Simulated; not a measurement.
# Rb4Ge4H8, r2SCAN: a self-consistent calculation at fixed positions

Program: an electronic-structure code (development build), plane waves with its own PAW datasets. The cell is a known structure type with other elements put in, at an estimated volume. It was generated, and needn't be a real material.

## Input

Lengths are in Å, energies in eV and positions fractional. Keys for the starting density, mixing and convergence are left out.

```yaml
crystal:
  lattice:
    - [7.438623, 0.0, 0.0]
    - [0.0, 4.47479, 0.0]
    - [0.0, 0.0, 9.527417]
  atoms:
    - { symbol: Rb, position: [0.3828, 0.25, 0.1734] }
    - { symbol: Rb, position: [0.1172, 0.75, 0.6734] }
    - { symbol: Rb, position: [0.8828, 0.25, 0.3266] }
    - { symbol: Rb, position: [0.6172, 0.75, 0.8266] }
    - { symbol: Ge, position: [0.4365, 0.25, 0.5351] }
    - { symbol: Ge, position: [0.0635, 0.75, 0.0351] }
    - { symbol: Ge, position: [0.9365, 0.25, 0.9649] }
    - { symbol: Ge, position: [0.5635, 0.75, 0.4649] }
    - { symbol: H, position: [0.2229, 0.25, 0.4822] }
    - { symbol: H, position: [0.2771, 0.75, 0.9822] }
    - { symbol: H, position: [0.7229, 0.25, 0.0178] }
    - { symbol: H, position: [0.7771, 0.75, 0.5178] }
    - { symbol: H, position: [0.1044, 0.75, 0.2056] }
    - { symbol: H, position: [0.3956, 0.25, 0.7056] }
    - { symbol: H, position: [0.6044, 0.75, 0.2944] }
    - { symbol: H, position: [0.8956, 0.25, 0.7944] }
kpoints:
  mp_grid: { grid: [3, 4, 2], shift: [0.5, 0.5, 0.5] }
magnetization:
  spin_polarized: false
scf:
  occupations: { method: fermi_dirac, width: 0.0134 }
  lower_state_search: "off"
hamiltonian:
  pseudopotentials: { kind: paw }
  xc: r2scan
basis:
  ecutwfc: 500
```

## Result

- Free energy: -30449.8663 eV per cell, -1903.1166 eV per atom (its zero depends on the PAW datasets)
- Energy extrapolated to zero smearing: -30449.8622 eV per cell
- Valence electrons: 100
- k-points at the start of the run: 4
- Spin: not polarised

Electrons near each atom are the smooth valence density's integral over a sphere (radii in Å: Rb 1.40, Ge 1.40, H 0.66). The spheres may overlap, only waves up to 11 Å⁻¹ are summed, and the values aren't ionic charges.

| Atom | Electrons |
|---|---|
| Rb 1 | 7.46 |
| Rb 2 | 7.46 |
| Rb 3 | 7.46 |
| Rb 4 | 7.46 |
| Ge 5 | 13.21 |
| Ge 6 | 13.21 |
| Ge 7 | 13.21 |
| Ge 8 | 13.21 |
| H 9 | 0.65 |
| H 10 | 0.65 |
| H 11 | 0.65 |
| H 12 | 0.65 |
| H 13 | 0.65 |
| H 14 | 0.65 |
| H 15 | 0.65 |
| H 16 | 0.65 |

Long-wave Fourier components of the smooth valence density, as its integral over the cell times exp(-iG·r), in electrons:

| h k l | d, Å | Re | Im |
|---|---|---|---|
| 1 0 1 | 5.863 | 35.6 | 0.00 |
| 1 0 -1 | 5.863 | 35.6 | 0.00 |
| 0 0 2 | 4.764 | 29.1 | 0.00 |
| 0 1 1 | 4.050 | -7.27 | 0.00 |
| 0 1 -1 | 4.050 | 7.27 | 0.00 |
| 1 0 2 | 4.012 | -19.9 | 0.00 |
| 1 0 -2 | 4.012 | 19.9 | 0.00 |
| 2 0 0 | 3.719 | 30.0 | 0.00 |
| 1 1 1 | 3.557 | 13.2 | 0.00 |
| 1 1 -1 | 3.557 | 13.2 | 0.00 |
| 1 -1 1 | 3.557 | -13.2 | 0.00 |
| 1 -1 -1 | 3.557 | -13.2 | 0.00 |
| 2 0 1 | 3.465 | 7.71 | 0.00 |
| 2 0 -1 | 3.465 | -7.71 | 0.00 |

This state isn't known to be the ground state.
